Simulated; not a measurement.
# EuPb3B, a composed functional: a self-consistent calculation at fixed positions

Program: an electronic-structure code (development build), plane waves with its own PAW datasets. The cell is a known structure type with other elements put in, at an estimated volume. It was generated, and needn't be a real material.

## Input

Lengths are in Å, energies in eV and positions fractional. Keys for the starting density, mixing and convergence are left out.

```yaml
crystal:
  lattice:
    - [4.992798, 0.0, 0.0]
    - [0.0, 4.992798, 0.0]
    - [0.0, 0.0, 4.992798]
  atoms:
    - { symbol: Eu, position: [0.0, 0.0, 0.0] }
    - { symbol: Pb, position: [0.0, 0.5, 0.5] }
    - { symbol: Pb, position: [0.5, 0.0, 0.5] }
    - { symbol: Pb, position: [0.5, 0.5, 0.0] }
    - { symbol: B, position: [0.5, 0.5, 0.5] }
kpoints:
  mp_grid: { grid: [2, 2, 2], shift: [0, 0, 0] }
magnetization:
  spin_polarized: false
scf:
  occupations: { method: fermi_dirac, width: 0.0273 }
hamiltonian:
  pseudopotentials: { kind: paw }
  xc:
    exchange: pbe
    correlation: pbe
    exx: { coeff: 0.254, omega: 0.157 }
basis:
  ecutwfc: 420
```

## Result

The hybrid ran on the mesh above. Its free energy and density were then corrected to a 4×4×4 mesh, by adding the change that a PBE run showed between the two meshes.

- Free energy: -44644.3996 eV per cell, -8928.8799 eV per atom (its zero depends on the PAW datasets)
- Valence electrons: 62
- Spin: not polarised

Electrons near each atom are the smooth valence density's integral over a sphere (radii in Å: Eu 1.40, Pb 1.40, B 1.15). The spheres may overlap, only waves up to 11 Å⁻¹ are summed, and the values aren't ionic charges.

| Atom | Electrons |
|---|---|
| Eu 1 | 14.52 |
| Pb 2 | 12.12 |
| Pb 3 | 12.10 |
| Pb 4 | 12.10 |
| B 5 | 2.51 |

Long-wave Fourier components of the smooth valence density, as its integral over the cell times exp(-iG·r), in electrons:

| h k l | d, Å | Re | Im |
|---|---|---|---|
| 0 0 1 | 4.993 | 0.08 | 0.00 |
| 0 1 0 | 4.993 | 0.08 | 0.00 |
| 1 0 0 | 4.993 | 0.14 | 0.00 |
| 0 1 1 | 3.530 | 3.66 | 0.00 |
| 0 1 -1 | 3.530 | 3.67 | 0.00 |
| 1 0 1 | 3.530 | 3.60 | 0.00 |
| 1 0 -1 | 3.530 | 3.69 | 0.00 |
| 1 1 0 | 3.530 | 3.60 | 0.00 |
| 1 -1 0 | 3.530 | 3.69 | 0.00 |
| 1 1 1 | 2.883 | 29.2 | 0.00 |
| 1 1 -1 | 2.883 | 29.3 | 0.00 |
| 1 -1 1 | 2.883 | 29.3 | 0.00 |
| 1 -1 -1 | 2.883 | 29.4 | 0.00 |
| 0 0 2 | 2.496 | 26.8 | 0.00 |

A later search on this cell and these settings reached a state 28 meV per atom lower, so the state above isn't the ground state.
